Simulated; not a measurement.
# BaF8B2, BLYP: a self-consistent calculation at fixed positions

Program: an electronic-structure code (development build), plane waves with its own PAW datasets. The cell is a known structure type with other elements put in, at an estimated volume, with no exact symmetry. It was generated, and needn't be a real material.

## Input

Lengths are in Å, energies in eV and positions fractional. Keys for the starting density, mixing and convergence are left out.

```yaml
crystal:
  lattice:
    - [0.05504415, 5.0853676, -0.05556581]
    - [6.11441101, -2.47399323, 0.11113463]
    - [1.68156272, 0.06845884, -4.45527566]
  atoms:
    - { symbol: Ba, position: [0.004218, 0.999887, 0.002662] }
    - { symbol: F, position: [0.599932, 0.199343, 0.075279] }
    - { symbol: F, position: [0.400579, 0.798097, 0.929896] }
    - { symbol: F, position: [0.767551, 0.541104, 0.148755] }
    - { symbol: F, position: [0.230562, 0.460816, 0.846035] }
    - { symbol: F, position: [0.389782, 0.23282, 0.470977] }
    - { symbol: F, position: [0.15523, 0.768105, 0.533393] }
    - { symbol: F, position: [0.614141, 0.773018, 0.532844] }
    - { symbol: F, position: [0.8466, 0.233118, 0.463052] }
    - { symbol: B, position: [0.652153, 0.304639, 0.292774] }
    - { symbol: B, position: [0.348674, 0.690595, 0.703428] }
kpoints:
  mp_grid: { grid: [4, 3, 4], shift: [0.5, 0.0, 0.0] }
magnetization:
  spin_polarized: false
scf:
  occupations: { method: fermi_dirac, width: 0.0114 }
  lower_state_search: "off"
hamiltonian:
  pseudopotentials: { kind: paw }
  xc: blyp
basis:
  ecutwfc: 420
```

## Result

- Free energy: -12781.2973 eV per cell, -1161.9361 eV per atom (its zero depends on the PAW datasets)
- Energy extrapolated to zero smearing: -12781.2973 eV per cell
- Valence electrons: 72
- k-points at the start of the run: 24
- Spin: not polarised

Electrons near each atom are the smooth valence density's integral over a sphere (radii in Å: Ba 1.40, F 0.96, B 1.15). The spheres may overlap, only waves up to 11 Å⁻¹ are summed, and the values aren't ionic charges.

| Atom | Electrons |
|---|---|
| Ba 1 | 7.28 |
| F 2 | 6.85 |
| F 3 | 6.83 |
| F 4 | 6.86 |
| F 5 | 6.88 |
| F 6 | 6.85 |
| F 7 | 6.82 |
| F 8 | 6.86 |
| F 9 | 6.83 |
| B 10 | 6.13 |
| B 11 | 6.14 |

Long-wave Fourier components of the smooth valence density, as its integral over the cell times exp(-iG·r), in electrons:

| h k l | d, Å | Re | Im |
|---|---|---|---|
| 0 1 0 | 5.775 | -0.21 | 0.07 |
| 1 0 0 | 4.675 | -7.51 | -0.05 |
| 1 -1 0 | 4.631 | -7.35 | 0.04 |
| 0 0 1 | 4.477 | -1.29 | -0.17 |
| 0 1 1 | 4.321 | -11.4 | -0.07 |
| 1 0 1 | 3.524 | 14.6 | -0.05 |
| 1 -1 -1 | 3.423 | 14.2 | -0.36 |
| 1 1 0 | 3.089 | 6.76 | 0.10 |
| 0 1 -1 | 3.069 | 6.95 | 0.43 |
| 1 -2 0 | 3.050 | 6.79 | -0.06 |
| 1 -1 1 | 3.047 | -14.7 | 0.05 |
| 1 0 -1 | 3.005 | -15.3 | 0.05 |
| 1 1 1 | 2.971 | -0.73 | -0.82 |
| 0 2 1 | 2.921 | 15.1 | -0.41 |

This state isn't known to be the ground state.
